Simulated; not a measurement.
# Co4N2, PBE: a self-consistent calculation at fixed positions

Program: an electronic-structure code (development build), plane waves with its own PAW datasets. The cell matches entry 1528414 of the Crystallography Open Database, at 0.992 times its volume per atom.

## Input

Lengths are in Å, energies in eV and positions fractional. Keys for the starting density, mixing and convergence are left out.

```yaml
crystal:
  lattice:
    - [2.846296, 0.0, 0.0]
    - [0.0, 4.593973, 0.0]
    - [0.0, 0.0, 4.333333]
  atoms:
    - { symbol: Co, position: [0.0, 0.325, 0.261], spin: 3, spin_axis: [-0.5887, 0.73649, 0.33319] }
    - { symbol: Co, position: [0.5, 0.175, 0.761], spin: 3, spin_axis: [-0.45647, -0.60608, 0.65138] }
    - { symbol: Co, position: [0.0, 0.675, 0.739], spin: 3, spin_axis: [-0.03211, -0.85539, -0.51699] }
    - { symbol: Co, position: [0.5, 0.825, 0.239], spin: 3, spin_axis: [0.25682, -0.61918, -0.74207] }
    - { symbol: "N", position: [0.0, 0.0, 0.0] }
    - { symbol: "N", position: [0.5, 0.5, 0.5] }
kpoints:
  mp_grid: { grid: [6, 4, 4], shift: [0.0, 0.0, 0.5] }
magnetization:
  noncollinear: true
  spin_orbit: false
scf:
  occupations: { method: fermi_dirac, width: 0.0173 }
hamiltonian:
  pseudopotentials: { kind: paw }
  xc: pbe
basis:
  ecutwfc: 420
```

## Result

- Free energy: -21272.0194 eV per cell, -3545.3366 eV per atom (its zero depends on the PAW datasets)
- Energy extrapolated to zero smearing: -21272.0163 eV per cell
- Valence electrons: 78
- k-points at the start of the run: 64
- Spin: spinor wavefunctions
- Total spin moment of the cell: about (0.0, -0.1, 0.0) μB

Electrons near each atom are the smooth valence density's integral over a sphere (radii in Å: Co 1.39, N 1.02). The spheres may overlap, only waves up to 11 Å⁻¹ are summed, and the values aren't ionic charges. The spin moments are the program's own, under a smooth weight round each atom that overlaps its neighbours', so an atom can show some of a neighbour's spin and they needn't add up to the total.

| Atom | Electrons | Spin moment (x, y, z), μB |
|---|---|---|
| Co 1 | 17.43 | -0.01, -0.04, 0.01 |
| Co 2 | 17.43 | -0.01, -0.04, 0.01 |
| Co 3 | 17.43 | -0.01, -0.04, 0.01 |
| Co 4 | 17.43 | -0.01, -0.04, 0.01 |
| N 5 | 5.10 | 0.00, -0.01, 0.00 |
| N 6 | 5.10 | 0.00, -0.01, 0.00 |

Long-wave Fourier components of the smooth valence density, as its integral over the cell times exp(-iG·r), in electrons:

| h k l | d, Å | Re | Im |
|---|---|---|---|
| 0 1 1 | 3.152 | 8.32 | 0.00 |
| 0 1 -1 | 3.152 | 8.32 | 0.00 |
| 1 1 0 | 2.420 | -14.7 | 0.00 |
| 1 -1 0 | 2.420 | -14.7 | 0.00 |
| 1 0 1 | 2.379 | 2.22 | 0.00 |
| 1 0 -1 | 2.379 | 2.22 | 0.00 |
| 0 2 0 | 2.297 | -20.1 | 0.00 |
| 0 0 2 | 2.167 | -35.8 | 0.00 |
| 1 1 1 | 2.112 | -35.7 | 0.00 |
| 1 1 -1 | 2.112 | 35.7 | 0.00 |
| 1 -1 1 | 2.112 | 35.7 | 0.00 |
| 1 -1 -1 | 2.112 | -35.7 | 0.00 |
| 0 2 1 | 2.030 | 31.3 | 0.00 |
| 0 2 -1 | 2.030 | -31.3 | 0.00 |

This state isn't known to be the ground state.
